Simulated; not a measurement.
# Mn2S4Cs4, HSE06: a self-consistent calculation at fixed positions

Program: an electronic-structure code (development build), plane waves with its own PAW datasets. The cell is a known structure type with other elements put in, at an estimated volume. It was generated, and needn't be a real material.

## Input

Lengths are in Å, energies in eV and positions fractional. Keys for the starting density, mixing and convergence are left out.

```yaml
crystal:
  lattice:
    - [0.0, 0.0, 6.56647]
    - [7.455557, 0.0, 0.0]
    - [3.727778, 7.035574, -3.283235]
  atoms:
    - { symbol: Mn, position: [0.25, 0.0, 0.0] }
    - { symbol: Mn, position: [0.75, 0.0, 0.0] }
    - { symbol: S, position: [0.90209, 0.27841, 0.80418] }
    - { symbol: S, position: [0.09791, 0.72159, 0.19582] }
    - { symbol: S, position: [0.59791, 0.08259, 0.19582] }
    - { symbol: S, position: [0.40209, 0.91741, 0.80418] }
    - { symbol: Cs, position: [0.14886, 0.19093, 0.29772] }
    - { symbol: Cs, position: [0.85114, 0.80907, 0.70228] }
    - { symbol: Cs, position: [0.35114, 0.48865, 0.70228] }
    - { symbol: Cs, position: [0.64886, 0.51135, 0.29772] }
kpoints:
  mp_grid: { grid: [2, 2, 2], shift: [0, 0, 0] }
magnetization:
  spin_polarized: false
scf:
  occupations: { method: fermi_dirac }
hamiltonian:
  pseudopotentials: { kind: paw }
  xc: hse06
basis:
  ecutwfc: 420
```

## Result

The hybrid ran on the mesh above. Its free energy and density were then corrected to a 3×3×3 mesh, by adding the change that a PBE run showed between the two meshes.

- Free energy: -34111.8053 eV per cell, -3411.1805 eV per atom (its zero depends on the PAW datasets)
- Valence electrons: 90
- k-points at the start of the run: 5
- Spin: not polarised

Electrons near each atom are the smooth valence density's integral over a sphere (radii in Å: Mn 1.40, S 1.32, Cs 1.40). The spheres may overlap, only waves up to 11 Å⁻¹ are summed, and the values aren't ionic charges.

| Atom | Electrons |
|---|---|
| Mn 1 | 14.05 |
| Mn 2 | 14.05 |
| S 3 | 5.27 |
| S 4 | 5.27 |
| S 5 | 5.27 |
| S 6 | 5.27 |
| Cs 7 | 6.69 |
| Cs 8 | 6.69 |
| Cs 9 | 6.69 |
| Cs 10 | 6.69 |

Long-wave Fourier components of the smooth valence density, as its integral over the cell times exp(-iG·r), in electrons:

| h k l | d, Å | Re | Im |
|---|---|---|---|
| 0 0 1 | 7.036 | 26.5 | 0.00 |
| 0 1 0 | 6.588 | 25.9 | 0.00 |
| 0 1 1 | 6.588 | 25.9 | 0.00 |
| 1 1 1 | 4.036 | -1.57 | 0.00 |
| 1 1 -1 | 4.036 | 1.57 | 0.00 |
| 1 -1 0 | 4.036 | 1.57 | 0.00 |
| 1 -1 -2 | 4.036 | -1.57 | 0.00 |
| 0 1 -1 | 3.970 | 31.1 | 0.00 |
| 0 1 2 | 3.970 | 31.1 | 0.00 |
| 0 2 1 | 3.728 | 6.27 | 0.00 |
| 0 0 2 | 3.518 | -1.27 | 0.00 |
| 0 2 0 | 3.294 | 20.7 | 0.00 |
| 0 2 2 | 3.294 | 20.7 | 0.00 |
| 2 0 -1 | 3.283 | 4.74 | 0.00 |

This state isn't known to be the ground state.
